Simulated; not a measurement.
# La2Ge4B2Li, r2SCANh: a self-consistent calculation at fixed positions

Program: an electronic-structure code (development build), plane waves with its own PAW datasets. The cell is a known structure type with other elements put in, then strained and with its atoms displaced. It was generated, and needn't be a real material.

## Input

Lengths are in Å, energies in eV and positions fractional. Keys for the starting density, mixing and convergence are left out.

```yaml
crystal:
  lattice:
    - [4.047641, 0.102228, 0.063945]
    - [1.764103, -9.642776, -0.031475]
    - [-0.067403, -0.026324, -4.349493]
  atoms:
    - { symbol: La, position: [0.172017, 0.668764, 0.994368] }
    - { symbol: La, position: [0.835108, 0.327294, 0.999448] }
    - { symbol: Ge, position: [0.052155, 0.88434, 0.505475] }
    - { symbol: Ge, position: [0.939411, 0.116769, 0.497787] }
    - { symbol: Ge, position: [0.44492, 0.111105, 0.00124] }
    - { symbol: Ge, position: [0.564663, 0.887355, 0.007025] }
    - { symbol: B, position: [0.291857, 0.424451, 0.493719] }
    - { symbol: B, position: [0.716394, 0.572527, 0.499707] }
    - { symbol: Li, position: [0.008737, 0.996242, 0.993125] }
kpoints:
  mp_grid: { grid: [3, 1, 3], shift: [0, 0, 0] }
magnetization:
  spin_polarized: false
scf:
  occupations: { method: fermi_dirac, width: 0.0978 }
hamiltonian:
  pseudopotentials: { kind: paw }
  xc: r2scanh
basis:
  ecutwfc: 500
```

## Result

The hybrid ran on the mesh above. Its free energy and density were then corrected to a 5×2×4 mesh, by adding the change that an r2SCAN run showed between the two meshes.

- Free energy: -30254.1992 eV per cell, -3361.5777 eV per atom (its zero depends on the PAW datasets)
- Valence electrons: 87
- k-points at the start of the run: 5
- Spin: not polarised

Electrons near each atom are the smooth valence density's integral over a sphere (radii in Å: La 1.40, Ge 1.40, B 1.15, Li 1.40). The spheres may overlap, only waves up to 11 Å⁻¹ are summed, and the values aren't ionic charges.

| Atom | Electrons |
|---|---|
| La 1 | 8.23 |
| La 2 | 8.23 |
| Ge 3 | 13.11 |
| Ge 4 | 13.11 |
| Ge 5 | 13.31 |
| Ge 6 | 13.31 |
| B 7 | 2.18 |
| B 8 | 2.18 |
| Li 9 | 4.02 |

Long-wave Fourier components of the smooth valence density, as its integral over the cell times exp(-iG·r), in electrons:

| h k l | d, Å | Re | Im |
|---|---|---|---|
| 0 1 0 | 9.684 | 28.9 | -0.07 |
| 0 2 0 | 4.842 | 3.68 | 0.00 |
| 0 0 1 | 4.348 | 11.3 | -0.09 |
| 1 0 0 | 3.998 | 7.37 | 0.95 |
| 0 1 1 | 3.983 | 0.17 | -0.06 |
| 0 1 -1 | 3.950 | 0.81 | 0.35 |
| 1 1 0 | 3.917 | 7.19 | 0.87 |
| 1 -1 0 | 3.509 | -5.92 | 0.75 |
| 1 2 0 | 3.349 | -6.66 | 0.34 |
| 0 2 1 | 3.253 | -3.55 | -0.11 |
| 0 3 0 | 3.228 | -11.8 | 0.43 |
| 0 2 -1 | 3.217 | -3.54 | 0.09 |
| 1 0 -1 | 2.992 | -30.2 | -0.98 |
| 1 1 -1 | 2.951 | -29.1 | -0.89 |

This state isn't known to be the ground state.
